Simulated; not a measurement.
# VNi2, PBE: a self-consistent calculation at fixed positions

Program: an electronic-structure code (development build), plane waves with its own PAW datasets. The cell matches entry 1523674 of the Crystallography Open Database, at 0.985 times its volume per atom.

## Input

Lengths are in Å, energies in eV and positions fractional. Keys for the starting density, mixing and convergence are left out.

```yaml
crystal:
  lattice:
    - [0.0, 0.0, 3.530777]
    - [2.545861, 0.0, 0.0]
    - [1.27293, 3.800883, -1.765389]
  atoms:
    - { symbol: V, position: [0.0, 0.0, 0.0] }
    - { symbol: Ni, position: [0.334, 0.666, 0.668] }
    - { symbol: Ni, position: [0.666, 0.334, 0.332] }
kpoints:
  mp_grid: { grid: [6, 7, 5], shift: [0.0, 0.0, 0.5] }
magnetization:
  spin_polarized: false
scf:
  occupations: { method: fermi_dirac }
  lower_state_search: "off"
hamiltonian:
  pseudopotentials: { kind: paw }
  xc: pbe
basis:
  ecutwfc: 420
```

## Result

- Free energy: -14592.6419 eV per cell, -4864.2140 eV per atom (its zero depends on the PAW datasets)
- Energy extrapolated to zero smearing: -14592.5981 eV per cell
- Valence electrons: 49
- k-points at the start of the run: 106
- Spin: not polarised

Electrons near each atom are the smooth valence density's integral over a sphere (radii in Å: V 1.40, Ni 1.38). The spheres may overlap, only waves up to 11 Å⁻¹ are summed, and the values aren't ionic charges.

| Atom | Electrons |
|---|---|
| V 1 | 12.58 |
| Ni 2 | 18.05 |
| Ni 3 | 18.05 |

Long-wave Fourier components of the smooth valence density, as its integral over the cell times exp(-iG·r), in electrons:

| h k l | d, Å | Re | Im |
|---|---|---|---|
| 0 0 1 | 3.801 | -5.08 | 0.00 |
| 1 0 0 | 3.202 | -5.41 | 0.00 |
| 1 0 -1 | 3.202 | -5.41 | 0.00 |
| 0 1 1 | 2.414 | -5.22 | 0.00 |
| 0 1 0 | 2.414 | -5.22 | 0.00 |
| 1 1 0 | 2.065 | 27.2 | 0.00 |
| 1 -1 -1 | 2.065 | 27.2 | 0.00 |
| 1 0 1 | 2.059 | 27.2 | 0.00 |
| 1 0 -2 | 2.059 | 27.2 | 0.00 |
| 0 0 2 | 1.900 | -4.96 | 0.00 |
| 1 1 1 | 1.815 | -4.44 | 0.00 |
| 1 1 -1 | 1.815 | -4.44 | 0.00 |
| 1 -1 -2 | 1.815 | -4.44 | 0.00 |
| 1 -1 0 | 1.815 | -4.44 | 0.00 |

This state isn't known to be the ground state.
